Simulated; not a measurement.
# BCs, B3LYP5: a self-consistent calculation at fixed positions

Program: an electronic-structure code (development build), plane waves with its own PAW datasets. The system is an isolated atom, molecule or cluster in a periodic box.

## Input

Lengths are in Å, energies in eV and positions fractional. Keys for the starting density, mixing and convergence are left out.

```yaml
crystal:
  lattice:
    - [13.619417, 0.0, 0.0]
    - [0.0, 13.619417, 0.0]
    - [0.0, 0.0, 13.619417]
  atoms:
    - { symbol: B, position: [0.5, 0.5, 0.401237688], spin: 1.0 }
    - { symbol: Cs, position: [0.5, 0.5, 0.598762312], spin: 1.0 }
kpoints:
  mp_grid: { grid: [1, 1, 1], shift: [0, 0, 0] }
magnetization:
  spin_polarized: true
scf:
  occupations: { method: fermi_dirac }
hamiltonian:
  pseudopotentials: { kind: paw }
  xc: b3lyp5
basis:
  ecutwfc: 420
```

## Result

- Free energy: -5831.7879 eV per cell, -2915.8939 eV per atom (its zero depends on the PAW datasets)
- Energy extrapolated to zero smearing: -5831.7875 eV per cell
- Valence electrons: 12
- k-points at the start of the run: 1
- Spin: collinear
- Total spin moment of the cell: about 2.0 μB

Electrons near each atom are the smooth valence density's integral over a sphere (radii in Å: B 1.15, Cs 1.40). The spheres may overlap, only waves up to 11 Å⁻¹ are summed, and the values aren't ionic charges. The spin moments are the program's own, from other spheres that don't overlap.

| Atom | Electrons | Spin moment, μB |
|---|---|---|
| B 1 | 2.10 | 0.93 |
| Cs 2 | 6.69 | 0.04 |

Long-wave Fourier components of the smooth valence density, as its integral over the cell times exp(-iG·r), in electrons:

| h k l | d, Å | Re | Im |
|---|---|---|---|
| 0 0 1 | 13.619 | -9.33 | 2.57 |
| 0 1 0 | 13.619 | -11.3 | 0.00 |
| 1 0 0 | 13.619 | -11.3 | 0.00 |
| 0 1 1 | 9.630 | 8.82 | -2.50 |
| 0 1 -1 | 9.630 | 8.82 | 2.50 |
| 1 0 1 | 9.630 | 8.82 | -2.50 |
| 1 0 -1 | 9.630 | 8.82 | 2.50 |
| 1 1 0 | 9.630 | 10.7 | 0.00 |
| 1 -1 0 | 9.630 | 10.7 | 0.00 |
| 1 1 1 | 7.863 | -8.34 | 2.43 |
| 1 1 -1 | 7.863 | -8.34 | -2.43 |
| 1 -1 1 | 7.863 | -8.34 | 2.43 |
| 1 -1 -1 | 7.863 | -8.34 | -2.43 |
| 0 0 2 | 6.810 | 3.29 | -3.52 |

This state isn't known to be the ground state.
